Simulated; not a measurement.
# Si2S2Hf2, r2SCANh: a self-consistent calculation at fixed positions

Program: an electronic-structure code (development build), plane waves with its own PAW datasets. The cell matches entry 1538432 of the Crystallography Open Database, at 0.985 times its volume per atom.

## Input

Lengths are in Å, energies in eV and positions fractional. Keys for the starting density, mixing and convergence are left out.

```yaml
crystal:
  lattice:
    - [3.502772, 0.0, 0.0]
    - [0.0, 3.502772, 0.0]
    - [0.0, 0.0, 7.960845]
  atoms:
    - { symbol: Si, position: [0.0, 0.0, 0.0] }
    - { symbol: Si, position: [0.5, 0.5, 0.0] }
    - { symbol: S, position: [0.0, 0.5, 0.615] }
    - { symbol: S, position: [0.5, 0.0, 0.385] }
    - { symbol: Hf, position: [0.0, 0.5, 0.269] }
    - { symbol: Hf, position: [0.5, 0.0, 0.731] }
kpoints:
  mp_grid: { grid: [3, 3, 1], shift: [0, 0, 0] }
magnetization:
  spin_polarized: false
scf:
  occupations: { method: gaussian, width: 0.045 }
hamiltonian:
  pseudopotentials: { kind: paw }
  xc: r2scanh
basis:
  ecutwfc: 500
```

## Result

The hybrid ran on the mesh above. Its free energy and density were then corrected to a 5×5×3 mesh, by adding the change that an r2SCAN run showed between the two meshes.

- Free energy: -34559.6273 eV per cell, -5759.9379 eV per atom (its zero depends on the PAW datasets)
- Valence electrons: 72
- k-points at the start of the run: 3
- Spin: not polarised

Electrons near each atom are the smooth valence density's integral over a sphere (radii in Å: Si 1.40, S 1.32, Hf 1.40). The spheres may overlap, only waves up to 11 Å⁻¹ are summed, and the values aren't ionic charges.

| Atom | Electrons |
|---|---|
| Si 1 | 3.74 |
| Si 2 | 3.74 |
| S 3 | 5.57 |
| S 4 | 5.57 |
| Hf 5 | 24.04 |
| Hf 6 | 24.04 |

Long-wave Fourier components of the smooth valence density, as its integral over the cell times exp(-iG·r), in electrons:

| h k l | d, Å | Re | Im |
|---|---|---|---|
| 0 0 1 | 7.961 | -7.01 | 0.00 |
| 0 0 2 | 3.980 | -34.5 | 0.00 |
| 0 1 1 | 3.206 | 0.00 | 32.1 |
| 0 1 -1 | 3.206 | 0.00 | -32.1 |
| 1 0 1 | 3.206 | 0.00 | -32.1 |
| 1 0 -1 | 3.206 | 0.00 | 32.1 |
| 0 0 3 | 2.654 | 14.7 | 0.00 |
| 0 1 2 | 2.630 | 0.00 | -3.30 |
| 0 1 -2 | 2.630 | 0.00 | 3.30 |
| 1 0 2 | 2.630 | 0.00 | 3.30 |
| 1 0 -2 | 2.630 | 0.00 | -3.30 |
| 1 1 0 | 2.477 | -32.6 | 0.00 |
| 1 -1 0 | 2.477 | -32.6 | 0.00 |
| 1 1 1 | 2.365 | 6.59 | 0.00 |

This state isn't known to be the ground state.
